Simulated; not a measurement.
# Rb2NaCrF6, r2SCAN: a self-consistent calculation at fixed positions

Program: an electronic-structure code (development build), plane waves with its own PAW datasets. The cell is a slab in vacuum. It was generated, and needn't be a real material.

## Input

Lengths are in Å, energies in eV and positions fractional. Keys for the starting density, mixing and convergence are left out.

```yaml
crystal:
  lattice:
    - [5.835101, 0.0, 0.0]
    - [2.672008, 5.053938, 0.0]
    - [0.0, 0.0, 20.68203948]
  atoms:
    - { symbol: Rb, position: [0.539077, 0.559655, 0.58901539] }
    - { symbol: Rb, position: [0.872399, 0.880546, 0.46886141] }
    - { symbol: Na, position: [0.549039, 0.548962, 0.41098461] }
    - { symbol: Cr, position: [0.212965, 0.212519, 0.53018067] }
    - { symbol: F, position: [0.027219, 0.564404, 0.5860409] }
    - { symbol: F, position: [0.505555, 0.057236, 0.58670577] }
    - { symbol: F, position: [0.364747, 0.90817, 0.48018309] }
    - { symbol: F, position: [0.897916, 0.365035, 0.47624765] }
    - { symbol: F, position: [0.370827, 0.376361, 0.47745092] }
    - { symbol: F, position: [0.060342, 0.074616, 0.5823137] }
kpoints:
  mp_grid: { grid: [4, 4, 1], shift: [0.0, 0.0, 0.0] }
magnetization:
  spin_polarized: true
scf:
  occupations: { method: fermi_dirac }
hamiltonian:
  pseudopotentials: { kind: paw }
  xc: r2scan
efield:
  axis: 3
  dipole_correction: true
basis:
  ecutwfc: 500
```

## Result

- Free energy: -16296.6449 eV per cell, -1629.6645 eV per atom (its zero depends on the PAW datasets)
- Energy extrapolated to zero smearing: -16296.6052 eV per cell
- Valence electrons: 83
- k-points at the start of the run: 10
- Spin: collinear
- Total spin moment of the cell: about 3.0 μB

Electrons near each atom are the smooth valence density's integral over a sphere (radii in Å: Rb 1.40, Na 1.40, Cr 1.40, F 0.96). The spheres may overlap, only waves up to 11 Å⁻¹ are summed, and the values aren't ionic charges. The spin moments are the program's own, from other spheres that don't overlap.

| Atom | Electrons | Spin moment, μB |
|---|---|---|
| Rb 1 | 7.47 | 0.00 |
| Rb 2 | 7.46 | 0.00 |
| Na 3 | 8.27 | 0.00 |
| Cr 4 | 14.30 | 2.19 |
| F 5 | 6.68 | -0.01 |
| F 6 | 6.72 | 0.01 |
| F 7 | 6.78 | 0.02 |
| F 8 | 6.75 | 0.01 |
| F 9 | 6.76 | 0.01 |
| F 10 | 6.75 | 0.03 |

Long-wave Fourier components of the smooth valence density, as the integral over the cell of the density times exp(-iG·r), in electrons:

| h k l | d, Å | Re | Im |
|---|---|---|---|
| 0 0 1 | 20.682 | -76.0 | 8.84 |
| 0 0 2 | 10.341 | 57.5 | -14.3 |
| 0 0 3 | 6.894 | -33.3 | 14.2 |
| 0 0 4 | 5.170 | 10.6 | -8.56 |
| 1 0 0 | 5.159 | -3.97 | -11.8 |
| 0 1 0 | 5.054 | -3.53 | -10.8 |
| 1 0 1 | 5.005 | 7.15 | 15.3 |
| 1 0 -1 | 5.005 | -1.54 | 8.19 |
| 1 1 0 | 4.946 | -7.53 | -12.1 |
| 0 1 1 | 4.910 | 5.66 | 14.8 |
| 0 1 -1 | 4.910 | -0.88 | 7.02 |
| 1 1 1 | 4.811 | 8.12 | 4.98 |
| 1 1 -1 | 4.811 | 7.70 | 17.2 |
| 1 0 2 | 4.616 | -7.70 | -17.7 |

This state isn't known to be the ground state.
